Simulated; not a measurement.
# LuK4S4O4, r2SCAN: a self-consistent calculation at fixed positions

Program: an electronic-structure code (development build), plane waves with its own PAW datasets. The cell is a crystal's, with a point defect. It was generated, and needn't be a real material.

## Input

Lengths are in Å, energies in eV and positions fractional. Keys for the starting density, mixing and convergence are left out.

```yaml
crystal:
  lattice:
    - [0.035668, 3.836836, 0.014606]
    - [4.001698, 0.035668, 0.020293]
    - [1.927399, 1.870547, -17.653221]
  atoms:
    - { symbol: Lu, position: [0.511199, 0.492532, 0.996594] }
    - { symbol: K, position: [0.110602, 0.106253, 0.769056] }
    - { symbol: K, position: [0.890675, 0.861332, 0.223802] }
    - { symbol: K, position: [0.309698, 0.305354, 0.385986] }
    - { symbol: K, position: [0.667831, 0.715657, 0.618969] }
    - { symbol: S, position: [0.000929, 0.015876, 0.995277] }
    - { symbol: S, position: [0.195774, 0.238136, 0.554794] }
    - { symbol: S, position: [0.783555, 0.789701, 0.445209] }
    - { symbol: S, position: [0.429076, 0.446408, 0.14879] }
    - { symbol: O, position: [0.642846, 0.187849, 0.693099] }
    - { symbol: O, position: [0.19764, 0.637904, 0.702767] }
    - { symbol: O, position: [0.349937, 0.863072, 0.299409] }
    - { symbol: O, position: [0.812845, 0.40111, 0.294294] }
kpoints:
  mp_grid: { grid: [5, 5, 1], shift: [0.5, 0.5, 0.0] }
magnetization:
  spin_polarized: false
scf:
  occupations: { method: fermi_dirac }
  lower_state_search: "off"
hamiltonian:
  pseudopotentials: { kind: paw }
  xc: r2scan
total_charge: -1
basis:
  ecutwfc: 500
```

## Result

- Free energy: -26795.4936 eV per cell, -2061.1918 eV per atom (its zero depends on the PAW datasets)
- Energy extrapolated to zero smearing: -26795.2220 eV per cell
- Valence electrons: 110
- k-points at the start of the run: 13
- Spin: not polarised

Electrons near each atom are the smooth valence density's integral over a sphere (radii in Å: Lu 1.40, K 1.40, S 1.32, O 0.95). The spheres may overlap, only waves up to 11 Å⁻¹ are summed, and the values aren't ionic charges.

| Atom | Electrons |
|---|---|
| Lu 1 | 22.81 |
| K 2 | 8.11 |
| K 3 | 8.18 |
| K 4 | 8.05 |
| K 5 | 8.14 |
| S 6 | 5.39 |
| S 7 | 4.92 |
| S 8 | 4.94 |
| S 9 | 5.15 |
| O 10 | 5.42 |
| O 11 | 5.43 |
| O 12 | 5.35 |
| O 13 | 5.37 |

Long-wave Fourier components of the smooth valence density, as its integral over the cell times exp(-iG·r), in electrons:

| h k l | d, Å | Re | Im |
|---|---|---|---|
| 0 0 1 | 17.670 | 4.92 | -3.96 |
| 0 0 2 | 8.835 | 2.57 | -5.60 |
| 0 0 3 | 5.890 | 38.0 | 0.06 |
| 0 0 4 | 4.417 | 27.6 | 6.88 |
| 0 1 0 | 3.980 | -14.8 | -1.48 |
| 0 1 1 | 3.971 | -11.1 | 1.65 |
| 1 0 0 | 3.817 | -15.2 | -0.81 |
| 1 0 1 | 3.811 | -10.2 | 2.34 |
| 0 1 -1 | 3.800 | -17.9 | -4.66 |
| 0 1 2 | 3.777 | -13.3 | 0.20 |
| 1 0 -1 | 3.656 | -15.6 | -0.67 |
| 1 0 2 | 3.640 | -13.5 | 5.05 |
| 0 0 5 | 3.534 | 20.9 | 4.57 |
| 0 1 -2 | 3.497 | -26.6 | -4.63 |

This state isn't known to be the ground state.
